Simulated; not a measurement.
# TaGa6Yb2, r2SCAN +U: a self-consistent calculation at fixed positions

Program: an electronic-structure code (development build), plane waves with its own PAW datasets. The cell is a known structure type with other elements put in, at an estimated volume. It was generated, and needn't be a real material.

## Input

Lengths are in Å, energies in eV and positions fractional. Keys for the starting density, mixing and convergence are left out.

```yaml
crystal:
  lattice:
    - [0.0, 4.372322, 4.372322]
    - [4.372322, 0.0, 4.372322]
    - [4.372322, 4.372322, 0.0]
  atoms:
    - { symbol: Ta, position: [0.5, 0.5, 0.5] }
    - { symbol: Ga, position: [0.7812, 0.2188, 0.2188] }
    - { symbol: Ga, position: [0.2188, 0.7812, 0.2188] }
    - { symbol: Ga, position: [0.2188, 0.7812, 0.7812] }
    - { symbol: Ga, position: [0.7812, 0.2188, 0.7812] }
    - { symbol: Ga, position: [0.2188, 0.2188, 0.7812] }
    - { symbol: Ga, position: [0.7812, 0.7812, 0.2188] }
    - { symbol: Yb, position: [0.25, 0.25, 0.25] }
    - { symbol: Yb, position: [0.75, 0.75, 0.75] }
kpoints:
  mp_grid: { grid: [4, 4, 4], shift: [0.0, 0.0, 0.0] }
magnetization:
  spin_polarized: false
scf:
  occupations: { method: gaussian, width: 0.1375 }
hamiltonian:
  pseudopotentials: { kind: paw }
  xc: r2scan
  hubbard:
    projectors: all-electron-ortho-atomic
    sites: [{ species: Yb, l: f, u_eff: 6.95 }]
basis:
  ecutwfc: 500
```

## Result

- Free energy: -60300.1544 eV per cell, -6700.0172 eV per atom (its zero depends on the PAW datasets)
- Energy extrapolated to zero smearing: -60300.1454 eV per cell
- Valence electrons: 139
- k-points at the start of the run: 8
- Spin: not polarised

Electrons near each atom are the smooth valence density's integral over a sphere (radii in Å: Ta 1.40, Ga 1.40, Yb 1.40). The spheres may overlap, only waves up to 11 Å⁻¹ are summed, and the values aren't ionic charges.

| Atom | Electrons |
|---|---|
| Ta 1 | 11.60 |
| Ga 2 | 12.30 |
| Ga 3 | 12.30 |
| Ga 4 | 12.30 |
| Ga 5 | 12.30 |
| Ga 6 | 12.30 |
| Ga 7 | 12.30 |
| Yb 8 | 22.18 |
| Yb 9 | 22.18 |

Eigenvalues of the Hubbard occupation matrices (for one spin):

- Yb 8 4f: 0.99 0.99 0.99 0.99 1.00 1.00 1.00
- Yb 9 4f: 0.99 0.99 0.99 0.99 1.00 1.00 1.00

Long-wave Fourier components of the smooth valence density, as its integral over the cell times exp(-iG·r), in electrons:

| h k l | d, Å | Re | Im |
|---|---|---|---|
| 0 0 1 | 5.049 | 2.98 | 0.00 |
| 0 1 0 | 5.049 | 2.98 | 0.00 |
| 1 0 0 | 5.049 | 2.98 | 0.00 |
| 1 1 1 | 5.049 | 2.98 | 0.00 |
| 0 1 1 | 4.372 | -6.90 | 0.00 |
| 1 0 1 | 4.372 | -6.90 | 0.00 |
| 1 1 0 | 4.372 | -6.90 | 0.00 |
| 0 1 -1 | 3.092 | 24.7 | 0.00 |
| 1 0 -1 | 3.092 | 24.7 | 0.00 |
| 1 1 2 | 3.092 | 24.7 | 0.00 |
| 1 2 1 | 3.092 | 24.7 | 0.00 |
| 1 -1 0 | 3.092 | 24.7 | 0.00 |
| 2 1 1 | 3.092 | 24.7 | 0.00 |
| 0 1 2 | 2.637 | -8.25 | 0.00 |

This state isn't known to be the ground state.
